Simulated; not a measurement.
# Ba2Zn2F8, r2SCAN: a self-consistent calculation at fixed positions

Program: an electronic-structure code (development build), plane waves with its own PAW datasets. The cell matches entry 2104457 of the Crystallography Open Database, at 0.964 times its volume per atom.

## Input

Lengths are in Å, energies in eV and positions fractional. Keys for the starting density, mixing and convergence are left out.

```yaml
crystal:
  lattice:
    - [2.0711157, 7.18059541, 0.0]
    - [2.0711157, -7.18059541, 0.0]
    - [0.0, 0.0, -5.7681276]
  atoms:
    - { symbol: Ba, position: [0.85245, 0.14755, 0.5383] }
    - { symbol: Ba, position: [0.14755, 0.85245, 0.0383] }
    - { symbol: Zn, position: [0.41302, 0.58698, 0.0] }
    - { symbol: Zn, position: [0.58698, 0.41302, 0.5] }
    - { symbol: F, position: [0.3012, 0.6988, 0.801] }
    - { symbol: F, position: [0.6988, 0.3012, 0.301] }
    - { symbol: F, position: [0.3345, 0.6655, 0.27] }
    - { symbol: F, position: [0.6655, 0.3345, 0.77] }
    - { symbol: F, position: [0.4702, 0.5298, 0.675] }
    - { symbol: F, position: [0.5298, 0.4702, 0.175] }
    - { symbol: F, position: [0.9208, 0.0792, 0.991] }
    - { symbol: F, position: [0.0792, 0.9208, 0.491] }
kpoints:
  mp_grid: { grid: [5, 5, 3], shift: [0.0, 0.0, 0.0] }
magnetization:
  spin_polarized: false
scf:
  occupations: { method: fermi_dirac }
  lower_state_search: "off"
hamiltonian:
  pseudopotentials: { kind: paw }
  xc: r2scan
basis:
  ecutwfc: 500
```

## Result

- Free energy: -25075.9118 eV per cell, -2089.6593 eV per atom (its zero depends on the PAW datasets)
- Energy extrapolated to zero smearing: -25075.9118 eV per cell
- Valence electrons: 100
- k-points at the start of the run: 18
- Spin: not polarised

Electrons near each atom are the smooth valence density's integral over a sphere (radii in Å: Ba 1.40, Zn 1.40, F 0.96). The spheres may overlap, only waves up to 11 Å⁻¹ are summed, and the values aren't ionic charges.

| Atom | Electrons |
|---|---|
| Ba 1 | 7.34 |
| Ba 2 | 7.34 |
| Zn 3 | 11.80 |
| Zn 4 | 11.80 |
| F 5 | 6.77 |
| F 6 | 6.77 |
| F 7 | 6.77 |
| F 8 | 6.77 |
| F 9 | 6.77 |
| F 10 | 6.77 |
| F 11 | 6.75 |
| F 12 | 6.75 |

Long-wave Fourier components of the smooth valence density, as its integral over the cell times exp(-iG·r), in electrons:

| h k l | d, Å | Re | Im |
|---|---|---|---|
| 1 -1 0 | 7.181 | 8.16 | 0.00 |
| 1 -1 1 | 4.497 | -3.67 | 16.2 |
| 1 -1 -1 | 4.497 | 3.67 | 16.2 |
| 0 1 0 | 3.980 | -21.4 | 0.00 |
| 1 0 0 | 3.980 | -21.4 | 0.00 |
| 2 -2 0 | 3.590 | -17.3 | 0.00 |
| 0 1 1 | 3.276 | -0.59 | 11.0 |
| 0 1 -1 | 3.276 | 0.59 | 11.0 |
| 1 0 1 | 3.276 | 0.59 | -11.0 |
| 1 0 -1 | 3.276 | -0.59 | -11.0 |
| 1 -2 0 | 3.132 | 6.20 | 0.00 |
| 2 -1 0 | 3.132 | 6.20 | 0.00 |
| 2 -2 1 | 3.048 | -5.73 | 22.1 |
| 2 -2 -1 | 3.048 | 5.73 | 22.1 |

This state isn't known to be the ground state.
